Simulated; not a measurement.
# O2H2Li2, PBEsol: a self-consistent calculation at fixed positions

Program: an electronic-structure code (development build), plane waves with its own PAW datasets. The cell is strained, with displaced atoms. It was generated, and needn't be a real material.

## Input

Lengths are in Å, energies in eV and positions fractional. Keys for the starting density, mixing and convergence are left out.

```yaml
crystal:
  lattice:
    - [3.569924, 0.049578, 0.000557]
    - [0.049578, 3.592462, -0.024]
    - [0.000681, -0.029333, 4.328483]
  atoms:
    - { symbol: O, position: [0.992975, 0.515018, 0.180335] }
    - { symbol: O, position: [0.498576, 0.009131, 0.808596] }
    - { symbol: H, position: [0.00811, 0.489951, 0.420518] }
    - { symbol: H, position: [0.518518, 0.009322, 0.596011] }
    - { symbol: Li, position: [0.001959, 0.002254, 0.999337] }
    - { symbol: Li, position: [0.50024, 0.502016, 0.98676] }
kpoints:
  mp_grid: { grid: [5, 5, 4], shift: [0.5, 0.5, 0.5] }
magnetization:
  spin_polarized: false
scf:
  occupations: { method: fermi_dirac }
  lower_state_search: "off"
hamiltonian:
  pseudopotentials: { kind: paw }
  xc: pbesol
basis:
  ecutwfc: 420
```

## Result

- Free energy: -1563.0951 eV per cell, -260.5158 eV per atom (its zero depends on the PAW datasets)
- Energy extrapolated to zero smearing: -1563.0951 eV per cell
- Valence electrons: 20
- k-points at the start of the run: 50
- Spin: not polarised

Electrons near each atom are the smooth valence density's integral over a sphere (radii in Å: O 0.95, H 0.66, Li 1.40). The spheres may overlap, only waves up to 11 Å⁻¹ are summed, and the values aren't ionic charges.

| Atom | Electrons |
|---|---|
| O 1 | 5.78 |
| O 2 | 5.90 |
| H 3 | 0.87 |
| H 4 | 1.18 |
| Li 5 | 3.73 |
| Li 6 | 3.73 |

Long-wave Fourier components of the smooth valence density, as its integral over the cell times exp(-iG·r), in electrons:

| h k l | d, Å | Re | Im |
|---|---|---|---|
| 0 0 1 | 4.328 | 7.62 | 0.40 |
| 0 1 0 | 3.591 | 0.04 | 0.12 |
| 1 0 0 | 3.569 | -0.03 | 0.19 |
| 0 1 -1 | 2.782 | -0.85 | -8.28 |
| 1 0 1 | 2.754 | 0.42 | -8.59 |
| 1 0 -1 | 2.753 | 0.08 | 8.64 |
| 0 1 1 | 2.746 | 0.37 | 8.41 |
| 1 1 0 | 2.567 | -5.39 | 0.40 |
| 1 -1 0 | 2.497 | -5.16 | -0.70 |
| 1 1 -1 | 2.217 | 1.15 | 0.05 |
| 1 1 1 | 2.199 | 1.08 | 0.01 |
| 1 -1 1 | 2.172 | 0.94 | -0.33 |
| 0 0 2 | 2.164 | -1.25 | -0.07 |
| 1 -1 -1 | 2.154 | 1.35 | -0.24 |

This state isn't known to be the ground state.
